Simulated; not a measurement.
# Ag2I2, PBE: a self-consistent calculation at fixed positions

Program: an electronic-structure code (development build), plane waves with its own PAW datasets. The cell is strained, with displaced atoms. It was generated, and needn't be a real material.

## Input

Lengths are in Å, energies in eV and positions fractional. Keys for the starting density, mixing and convergence are left out.

```yaml
crystal:
  lattice:
    - [8.606639, 0.158159, -0.4466]
    - [0.079079, 4.165729, 0.145366]
    - [-0.2233, 0.145366, 4.471661]
  atoms:
    - { symbol: Ag, position: [0.97478, 0.044719, 0.059758] }
    - { symbol: Ag, position: [0.507226, 0.033733, 0.939676] }
    - { symbol: I, position: [0.262063, 0.575621, 0.453727] }
    - { symbol: I, position: [0.770348, 0.551527, 0.453436] }
kpoints:
  mp_grid: { grid: [2, 4, 4], shift: [0.0, 0.5, 0.0] }
magnetization:
  spin_polarized: false
scf:
  occupations: { method: fermi_dirac }
  lower_state_search: "off"
hamiltonian:
  pseudopotentials: { kind: paw }
  xc: pbe
basis:
  ecutwfc: 420
```

## Result

- Free energy: -30205.7925 eV per cell, -7551.4481 eV per atom (its zero depends on the PAW datasets)
- Energy extrapolated to zero smearing: -30205.7890 eV per cell
- Valence electrons: 72
- k-points at the start of the run: 16
- Spin: not polarised

Electrons near each atom are the smooth valence density's integral over a sphere (radii in Å: Ag 1.40, I 1.40). The spheres may overlap, only waves up to 11 Å⁻¹ are summed, and the values aren't ionic charges.

| Atom | Electrons |
|---|---|
| Ag 1 | 17.68 |
| Ag 2 | 17.65 |
| I 3 | 14.99 |
| I 4 | 14.99 |

Long-wave Fourier components of the smooth valence density, as its integral over the cell times exp(-iG·r), in electrons:

| h k l | d, Å | Re | Im |
|---|---|---|---|
| 1 0 0 | 8.568 | 0.62 | 3.51 |
| 0 0 1 | 4.446 | 3.55 | -7.56 |
| 2 0 0 | 4.284 | 4.42 | 8.63 |
| 0 1 0 | 4.156 | 5.89 | 2.53 |
| 1 0 -1 | 4.125 | -1.40 | 14.1 |
| 1 1 0 | 3.803 | 1.44 | 1.35 |
| 1 0 1 | 3.789 | -0.12 | -7.96 |
| 1 -1 0 | 3.679 | -3.45 | 3.02 |
| 2 0 -1 | 3.258 | 41.1 | -7.73 |
| 0 1 1 | 3.148 | 44.0 | -8.05 |
| 2 1 0 | 3.048 | 41.8 | -14.9 |
| 1 -1 -1 | 2.995 | -1.64 | 11.9 |
| 2 0 1 | 2.937 | 44.1 | 4.55 |
| 0 1 -1 | 2.935 | 37.9 | -18.3 |

This state isn't known to be the ground state.
